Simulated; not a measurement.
# KCdI3, r2SCAN: a self-consistent calculation at fixed positions

Program: an electronic-structure code (development build), plane waves with its own PAW datasets. The cell is a known structure type with other elements put in, then strained and with its atoms displaced. It was generated, and needn't be a real material.

## Input

Lengths are in Å, energies in eV and positions fractional. Keys for the starting density, mixing and convergence are left out.

```yaml
crystal:
  lattice:
    - [5.278118, -0.023424, -0.007283]
    - [-0.023424, 5.206824, 0.006219]
    - [-0.007283, 0.006219, 5.17926]
  atoms:
    - { symbol: K, position: [0.506216, 0.530405, 0.528213] }
    - { symbol: Cd, position: [0.997811, 0.989609, 0.962048] }
    - { symbol: I, position: [0.491128, 0.984373, 0.981869] }
    - { symbol: I, position: [0.997234, 0.503121, 0.968763] }
    - { symbol: I, position: [0.994916, 0.002773, 0.512491] }
kpoints:
  mp_grid: { grid: [4, 4, 4], shift: [0.0, 0.5, 0.0] }
magnetization:
  spin_polarized: false
scf:
  occupations: { method: fermi_dirac }
  lower_state_search: "off"
hamiltonian:
  pseudopotentials: { kind: paw }
  xc: r2scan
basis:
  ecutwfc: 500
```

## Result

- Free energy: -32395.7623 eV per cell, -6479.1525 eV per atom (its zero depends on the PAW datasets)
- Energy extrapolated to zero smearing: -32395.7598 eV per cell
- Valence electrons: 80
- k-points at the start of the run: 32
- Spin: not polarised

Electrons near each atom are the smooth valence density's integral over a sphere (radii in Å: K 1.40, Cd 1.40, I 1.40). The spheres may overlap, only waves up to 11 Å⁻¹ are summed, and the values aren't ionic charges.

| Atom | Electrons |
|---|---|
| K 1 | 7.83 |
| Cd 2 | 19.33 |
| I 3 | 15.34 |
| I 4 | 15.36 |
| I 5 | 15.44 |

Long-wave Fourier components of the smooth valence density, as its integral over the cell times exp(-iG·r), in electrons:

| h k l | d, Å | Re | Im |
|---|---|---|---|
| 1 0 0 | 5.278 | 24.2 | 0.43 |
| 0 1 0 | 5.207 | 24.2 | 3.88 |
| 0 0 1 | 5.179 | 23.4 | 10.7 |
| 1 -1 0 | 3.723 | 8.98 | 0.77 |
| 1 0 -1 | 3.702 | 8.51 | -5.29 |
| 1 0 1 | 3.692 | 8.33 | 3.55 |
| 1 1 0 | 3.690 | 8.97 | -1.79 |
| 0 1 1 | 3.676 | 7.91 | 3.92 |
| 0 1 -1 | 3.668 | 9.08 | -1.05 |
| 1 -1 -1 | 3.028 | -22.2 | -3.64 |
| 1 -1 1 | 3.018 | -22.1 | -0.14 |
| 1 1 -1 | 3.006 | -22.0 | -1.24 |
| 1 1 1 | 3.005 | -21.8 | 2.23 |
| 2 0 0 | 2.639 | 43.6 | 1.88 |

This state isn't known to be the ground state.
